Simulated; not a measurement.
# NH3, r2SCAN: a self-consistent calculation at fixed positions

Program: an electronic-structure code (development build), plane waves with its own PAW datasets. The system is an isolated atom, molecule or cluster in a periodic box.

## Input

Lengths are in Å, energies in eV and positions fractional. Keys for the starting density, mixing and convergence are left out.

```yaml
crystal:
  lattice:
    - [8.785573, 0.0, 0.0]
    - [0.0, 8.412899, 0.0]
    - [0.0, 0.0, 7.96075]
  atoms:
    - { symbol: "N", position: [0.502375175, 0.456586549, 0.527877481] }
    - { symbol: H, position: [0.40309233, 0.420948481, 0.455447351] }
    - { symbol: H, position: [0.59690767, 0.454396005, 0.4448572] }
    - { symbol: H, position: [0.478044879, 0.579051519, 0.5551428] }
kpoints:
  mp_grid: { grid: [1, 1, 1], shift: [0.0, 0.0, 0.0] }
magnetization:
  spin_polarized: false
scf:
  occupations: { method: fermi_dirac }
  lower_state_search: "off"
hamiltonian:
  pseudopotentials: { kind: paw }
  xc: r2scan
basis:
  ecutwfc: 500
```

## Result

- Free energy: -433.4308 eV per cell, -108.3577 eV per atom (its zero depends on the PAW datasets)
- Energy extrapolated to zero smearing: -433.4308 eV per cell
- Valence electrons: 8
- k-points at the start of the run: 1
- Spin: not polarised

Electrons near each atom are the smooth valence density's integral over a sphere (radii in Å: N 1.02, H 0.66). The spheres may overlap, only waves up to 11 Å⁻¹ are summed, and the values aren't ionic charges.

| Atom | Electrons |
|---|---|
| N 1 | 5.27 |
| H 2 | 0.85 |
| H 3 | 0.89 |
| H 4 | 0.87 |

Long-wave Fourier components of the smooth valence density, as its integral over the cell times exp(-iG·r), in electrons:

| h k l | d, Å | Re | Im |
|---|---|---|---|
| 1 0 0 | 8.786 | -7.32 | -0.02 |
| 0 1 0 | 8.413 | -7.13 | -1.65 |
| 0 0 1 | 7.961 | -7.25 | 0.73 |
| 1 1 0 | 6.076 | 6.53 | 1.47 |
| 1 -1 0 | 6.076 | 6.54 | -1.49 |
| 1 0 1 | 5.899 | 6.67 | -0.73 |
| 1 0 -1 | 5.899 | 6.62 | 0.79 |
| 0 1 1 | 5.782 | 6.50 | 0.85 |
| 0 1 -1 | 5.782 | 6.43 | 2.15 |
| 1 1 1 | 4.830 | -6.01 | -0.64 |
| 1 1 -1 | 4.830 | -5.85 | -2.04 |
| 1 -1 1 | 4.830 | -5.92 | 1.99 |
| 1 -1 -1 | 4.830 | -5.97 | 0.71 |
| 2 0 0 | 4.393 | 5.66 | 0.04 |

This state isn't known to be the ground state.
